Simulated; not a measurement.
# Te10Os2, PBE: a self-consistent calculation at fixed positions

Program: an electronic-structure code (development build), plane waves with its own PAW datasets. The cell is a known structure type with other elements put in, then strained and with its atoms displaced. It was generated, and needn't be a real material.

## Input

Lengths are in Å, energies in eV and positions fractional. Keys for the starting density, mixing and convergence are left out.

```yaml
crystal:
  lattice:
    - [3.907699, -0.114693, -0.081704]
    - [2.16296, -7.321792, -0.079209]
    - [0.282263, -0.072681, -13.51272]
  atoms:
    - { symbol: Te, position: [0.638034, 0.64996, 0.746688] }
    - { symbol: Te, position: [0.396603, 0.271441, 0.281697] }
    - { symbol: Te, position: [0.1322, 0.581067, 0.574176] }
    - { symbol: Te, position: [0.766645, 0.388005, 0.072455] }
    - { symbol: Te, position: [0.85598, 0.396623, 0.450942] }
    - { symbol: Te, position: [0.216754, 0.576438, 0.929565] }
    - { symbol: Os, position: [0.240263, 0.413388, 0.747409] }
    - { symbol: Os, position: [0.703603, 0.607935, 0.257574] }
    - { symbol: Te, position: [0.840063, 0.141471, 0.864855] }
    - { symbol: Te, position: [0.055406, 0.915105, 0.366916] }
    - { symbol: Te, position: [0.131775, 0.837818, 0.155564] }
    - { symbol: Te, position: [0.893737, 0.152156, 0.625975] }
kpoints:
  mp_grid: { grid: [5, 3, 2], shift: [0.5, 0.0, 0.5] }
magnetization:
  spin_polarized: false
scf:
  occupations: { method: fermi_dirac }
  lower_state_search: "off"
hamiltonian:
  pseudopotentials: { kind: paw }
  xc: pbe
basis:
  ecutwfc: 420
```

## Result

- Free energy: -92562.6561 eV per cell, -7713.5547 eV per atom (its zero depends on the PAW datasets)
- Energy extrapolated to zero smearing: -92562.4916 eV per cell
- Valence electrons: 192
- k-points at the start of the run: 15
- Spin: not polarised

Electrons near each atom are the smooth valence density's integral over a sphere (radii in Å: Te 1.40, Os 1.40). The spheres may overlap, only waves up to 11 Å⁻¹ are summed, and the values aren't ionic charges.

| Atom | Electrons |
|---|---|
| Te 1 | 14.20 |
| Te 2 | 13.93 |
| Te 3 | 14.17 |
| Te 4 | 13.92 |
| Te 5 | 14.08 |
| Te 6 | 14.00 |
| Os 7 | 14.78 |
| Os 8 | 14.37 |
| Te 9 | 13.91 |
| Te 10 | 13.90 |
| Te 11 | 13.96 |
| Te 12 | 13.94 |

Long-wave Fourier components of the smooth valence density, as its integral over the cell times exp(-iG·r), in electrons:

| h k l | d, Å | Re | Im |
|---|---|---|---|
| 0 0 1 | 13.504 | -7.42 | 0.72 |
| 0 1 0 | 7.255 | -44.2 | -8.75 |
| 0 0 2 | 6.752 | -26.6 | 3.23 |
| 0 1 1 | 6.415 | 8.40 | -8.16 |
| 0 1 -1 | 6.368 | -12.1 | 17.2 |
| 0 1 2 | 4.965 | 2.89 | -0.82 |
| 0 1 -2 | 4.921 | -8.52 | -13.7 |
| 0 0 3 | 4.501 | 2.53 | 5.63 |
| 0 1 3 | 3.840 | 0.04 | -2.18 |
| 1 1 0 | 3.822 | 31.6 | 1.24 |
| 0 1 -3 | 3.810 | 1.58 | -10.2 |
| 1 1 1 | 3.720 | -0.50 | 0.63 |
| 1 0 0 | 3.713 | 31.5 | 6.23 |
| 1 1 -1 | 3.637 | 21.4 | 6.91 |

This state isn't known to be the ground state.
